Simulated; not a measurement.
# CAs, a composed functional: a self-consistent calculation at fixed positions

Program: an electronic-structure code (development build), plane waves with its own PAW datasets. The cell is a known structure type with other elements put in, at an estimated volume. It was generated, and needn't be a real material.

## Input

Lengths are in Å, energies in eV and positions fractional. Keys for the starting density, mixing and convergence are left out.

```yaml
crystal:
  lattice:
    - [0.0, 2.397736, 2.397736]
    - [2.397736, 0.0, 2.397736]
    - [2.397736, 2.397736, 0.0]
  atoms:
    - { symbol: C, position: [0.0, 0.0, 0.0] }
    - { symbol: As, position: [0.5, 0.5, 0.5] }
kpoints:
  mp_grid: { grid: [4, 4, 4], shift: [0, 0, 0] }
magnetization:
  spin_polarized: false
scf:
  occupations: { method: cold, width: 0.2889 }
hamiltonian:
  pseudopotentials: { kind: paw }
  xc: { exchange: pbesol, correlation: pbesol, exx: { coeff: 0.362 } }
basis:
  ecutwfc: 420
```

## Result

The hybrid ran on the mesh above. Its free energy and density were then corrected to a 6×6×6 mesh, by adding the change that a PBEsol run showed between the two meshes.

- Free energy: -5076.9398 eV per cell, -2538.4699 eV per atom (its zero depends on the PAW datasets)
- Valence electrons: 19
- k-points at the start of the run: 8
- Spin: not polarised

Electrons near each atom are the smooth valence density's integral over a sphere (radii in Å: C 1.06, As 1.40). The spheres may overlap, only waves up to 11 Å⁻¹ are summed, and the values aren't ionic charges.

| Atom | Electrons |
|---|---|
| C 1 | 3.39 |
| As 2 | 13.76 |

Long-wave Fourier components of the smooth valence density, as its integral over the cell times exp(-iG·r), in electrons:

| h k l | d, Å | Re | Im |
|---|---|---|---|
| 0 0 1 | 2.769 | -7.33 | 0.00 |
| 0 1 0 | 2.769 | -7.33 | 0.00 |
| 1 0 0 | 2.769 | -7.33 | 0.00 |
| 1 1 1 | 2.769 | -7.33 | 0.00 |
| 0 1 1 | 2.398 | 10.0 | 0.00 |
| 1 0 1 | 2.398 | 10.0 | 0.00 |
| 1 1 0 | 2.398 | 10.0 | 0.00 |
| 1 2 1 | 1.696 | 6.58 | 0.00 |
| 2 1 1 | 1.696 | 6.58 | 0.00 |
| 0 1 -1 | 1.696 | 6.58 | 0.00 |
| 1 0 -1 | 1.696 | 6.58 | 0.00 |
| 1 1 2 | 1.696 | 6.58 | 0.00 |
| 1 -1 0 | 1.696 | 6.58 | 0.00 |
| 0 1 2 | 1.446 | -4.59 | 0.00 |

This state isn't known to be the ground state.
